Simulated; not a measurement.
# Si2Ni2Nb, ωPBEh: a self-consistent calculation at fixed positions

Program: an electronic-structure code (development build), plane waves with its own PAW datasets. The cell is a known structure type with other elements put in, then strained and with its atoms displaced. It was generated, and needn't be a real material.

## Input

Lengths are in Å, energies in eV and positions fractional. Keys for the starting density, mixing and convergence are left out.

```yaml
crystal:
  lattice:
    - [0.010233, 3.763897, 0.015467]
    - [3.66858, 0.010233, 0.012365]
    - [1.824553, 1.868484, -4.616608]
  atoms:
    - { symbol: Si, position: [0.382543, 0.373085, 0.244873] }
    - { symbol: Si, position: [0.63245, 0.618597, 0.746525] }
    - { symbol: Ni, position: [0.751643, 0.272, 0.497232] }
    - { symbol: Ni, position: [0.251191, 0.763457, 0.492661] }
    - { symbol: Nb, position: [0.997524, 0.003269, 0.006969] }
kpoints:
  mp_grid: { grid: [3, 4, 3], shift: [0, 0, 0] }
magnetization:
  spin_polarized: false
scf:
  occupations: { method: gaussian, width: 0.2834 }
hamiltonian:
  pseudopotentials: { kind: paw }
  xc: wpbeh
basis:
  ecutwfc: 420
```

## Result

The hybrid ran on the mesh above. Its free energy and density were then corrected to a 5×5×4 mesh, by adding the change that a PBE run showed between the two meshes.

- Free energy: -17505.7675 eV per cell, -3501.1535 eV per atom (its zero depends on the PAW datasets)
- Valence electrons: 57
- k-points at the start of the run: 19
- Spin: not polarised

Electrons near each atom are the smooth valence density's integral over a sphere (radii in Å: Si 1.40, Ni 1.38, Nb 1.40). The spheres may overlap, only waves up to 11 Å⁻¹ are summed, and the values aren't ionic charges.

| Atom | Electrons |
|---|---|
| Si 1 | 4.28 |
| Si 2 | 4.26 |
| Ni 3 | 18.54 |
| Ni 4 | 18.53 |
| Nb 5 | 11.10 |

Long-wave Fourier components of the smooth valence density, as its integral over the cell times exp(-iG·r), in electrons:

| h k l | d, Å | Re | Im |
|---|---|---|---|
| 0 0 1 | 4.630 | -22.2 | -1.44 |
| 1 0 0 | 3.497 | 5.64 | 0.23 |
| 1 0 1 | 3.477 | 5.11 | -0.18 |
| 0 1 0 | 3.418 | 4.73 | -0.14 |
| 0 1 1 | 3.403 | 6.73 | -0.71 |
| 1 1 1 | 2.634 | -18.4 | 2.01 |
| 1 -1 0 | 2.620 | -18.4 | -2.54 |
| 1 0 -1 | 2.396 | 5.88 | 0.23 |
| 1 0 2 | 2.377 | 6.18 | -0.31 |
| 0 1 -1 | 2.370 | 5.71 | 0.09 |
| 0 1 2 | 2.354 | 3.98 | -0.40 |
| 0 0 2 | 2.315 | 27.5 | 1.04 |
| 1 1 0 | 2.300 | 27.9 | -2.85 |
| 1 -1 -1 | 2.281 | 27.7 | 2.04 |

This state isn't known to be the ground state.
